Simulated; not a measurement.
# Si2Cu2Lu2, a composed functional: a self-consistent calculation at fixed positions

Program: an electronic-structure code (development build), plane waves with its own PAW datasets. The cell is strained, with displaced atoms. It was generated, and needn't be a real material.

## Input

Lengths are in Å, energies in eV and positions fractional. Keys for the starting density, mixing and convergence are left out.

```yaml
crystal:
  lattice:
    - [2.099006, 3.588303, 0.049267]
    - [-2.042471, 3.555663, 0.125597]
    - [-0.130113, 0.172093, 7.216035]
  atoms:
    - { symbol: Si, position: [0.365289, 0.311125, 0.76239] }
    - { symbol: Si, position: [0.579911, 0.724731, 0.231352] }
    - { symbol: Cu, position: [0.319615, 0.363614, 0.261663] }
    - { symbol: Cu, position: [0.650545, 0.659914, 0.768767] }
    - { symbol: Lu, position: [0.005316, 0.983298, 0.003306] }
    - { symbol: Lu, position: [0.978553, 0.029388, 0.520862] }
kpoints:
  mp_grid: { grid: [3, 3, 2], shift: [0, 0, 0] }
magnetization:
  spin_polarized: false
scf:
  occupations: { method: gaussian, width: 0.0877 }
hamiltonian:
  pseudopotentials: { kind: paw }
  xc: { exchange: pbe, correlation: pbe, exx: { coeff: 0.161 } }
basis:
  ecutwfc: 420
```

## Result

The hybrid ran on the mesh above. Its free energy and density were then corrected to a 5×5×3 mesh, by adding the change that a PBE run showed between the two meshes.

- Free energy: -43986.3624 eV per cell, -7331.0604 eV per atom (its zero depends on the PAW datasets)
- Valence electrons: 96
- k-points at the start of the run: 10
- Spin: not polarised

Electrons near each atom are the smooth valence density's integral over a sphere (radii in Å: Si 1.40, Cu 1.40, Lu 1.40). The spheres may overlap, only waves up to 11 Å⁻¹ are summed, and the values aren't ionic charges.

| Atom | Electrons |
|---|---|
| Si 1 | 3.59 |
| Si 2 | 3.57 |
| Cu 3 | 18.87 |
| Cu 4 | 18.91 |
| Lu 5 | 22.94 |
| Lu 6 | 22.82 |

Long-wave Fourier components of the smooth valence density, as the integral over the cell of the density times exp(-iG·r), in electrons:

| h k l | d, Å | Re | Im |
|---|---|---|---|
| 0 0 1 | 7.206 | 1.65 | 2.46 |
| 1 0 0 | 3.607 | 19.0 | -0.09 |
| 0 0 2 | 3.603 | 2.97 | 0.11 |
| 1 1 0 | 3.568 | 24.0 | 0.10 |
| 0 1 0 | 3.554 | 17.6 | 0.01 |
| 1 1 1 | 3.262 | 25.2 | 1.82 |
| 0 1 1 | 3.261 | -20.8 | 11.0 |
| 1 0 -1 | 3.236 | 24.0 | -0.38 |
| 1 0 1 | 3.216 | -24.9 | -0.69 |
| 1 1 -1 | 3.138 | -25.3 | -2.92 |
| 0 1 -1 | 3.119 | 20.9 | 4.02 |
| 0 1 2 | 2.604 | 45.1 | -9.81 |
| 1 1 2 | 2.599 | 42.2 | -6.29 |
| 1 0 -2 | 2.559 | 44.6 | 10.3 |

This state isn't known to be the ground state.
